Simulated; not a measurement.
# Ge2W, r2SCAN: a self-consistent calculation at fixed positions

Program: an electronic-structure code (development build), plane waves with its own PAW datasets. The cell is strained, with displaced atoms. It was generated, and needn't be a real material.

## Input

Lengths are in Å, energies in eV and positions fractional. Keys for the starting density, mixing and convergence are left out.

```yaml
crystal:
  lattice:
    - [-0.02132, 3.304552, -0.000977]
    - [3.393577, -0.02132, -0.001523]
    - [1.688008, 1.642821, -4.140604]
  atoms:
    - { symbol: Ge, position: [0.34035, 0.376639, 0.363149] }
    - { symbol: Ge, position: [0.706259, 0.681925, 0.691279] }
    - { symbol: W, position: [0.000521, 0.00044, 0.984362] }
kpoints:
  mp_grid: { grid: [6, 6, 4], shift: [0.5, 0.0, 0.0] }
magnetization:
  spin_polarized: false
scf:
  occupations: { method: fermi_dirac }
  lower_state_search: "off"
hamiltonian:
  pseudopotentials: { kind: paw }
  xc: r2scan
basis:
  ecutwfc: 500
```

## Result

- Free energy: -19002.2817 eV per cell, -6334.0939 eV per atom (its zero depends on the PAW datasets)
- Energy extrapolated to zero smearing: -19002.2719 eV per cell
- Valence electrons: 42
- k-points at the start of the run: 72
- Spin: not polarised

Electrons near each atom are the smooth valence density's integral over a sphere (radii in Å: Ge 1.40, W 1.40). The spheres may overlap, only waves up to 11 Å⁻¹ are summed, and the values aren't ionic charges.

| Atom | Electrons |
|---|---|
| Ge 1 | 13.25 |
| Ge 2 | 13.41 |
| W 3 | 12.54 |

Long-wave Fourier components of the smooth valence density, as its integral over the cell times exp(-iG·r), in electrons:

| h k l | d, Å | Re | Im |
|---|---|---|---|
| 0 0 1 | 4.139 | -1.63 | 2.97 |
| 0 1 1 | 3.141 | 0.15 | 3.59 |
| 0 1 0 | 3.139 | -3.45 | 2.09 |
| 1 0 1 | 3.070 | -3.14 | 4.26 |
| 1 0 0 | 3.068 | -0.37 | 1.17 |
| 1 -1 0 | 2.383 | 21.7 | 0.60 |
| 1 1 1 | 2.352 | 19.7 | -7.43 |
| 0 1 2 | 2.142 | 17.5 | -6.82 |
| 0 1 -1 | 2.140 | 19.7 | -0.66 |
| 1 0 2 | 2.119 | 17.6 | -6.31 |
| 1 0 -1 | 2.118 | 19.4 | -0.08 |
| 0 0 2 | 2.070 | -2.74 | 3.17 |
| 1 -1 -1 | 2.065 | -5.66 | -2.51 |
| 1 -1 1 | 2.065 | -0.96 | 1.12 |

This state isn't known to be the ground state.
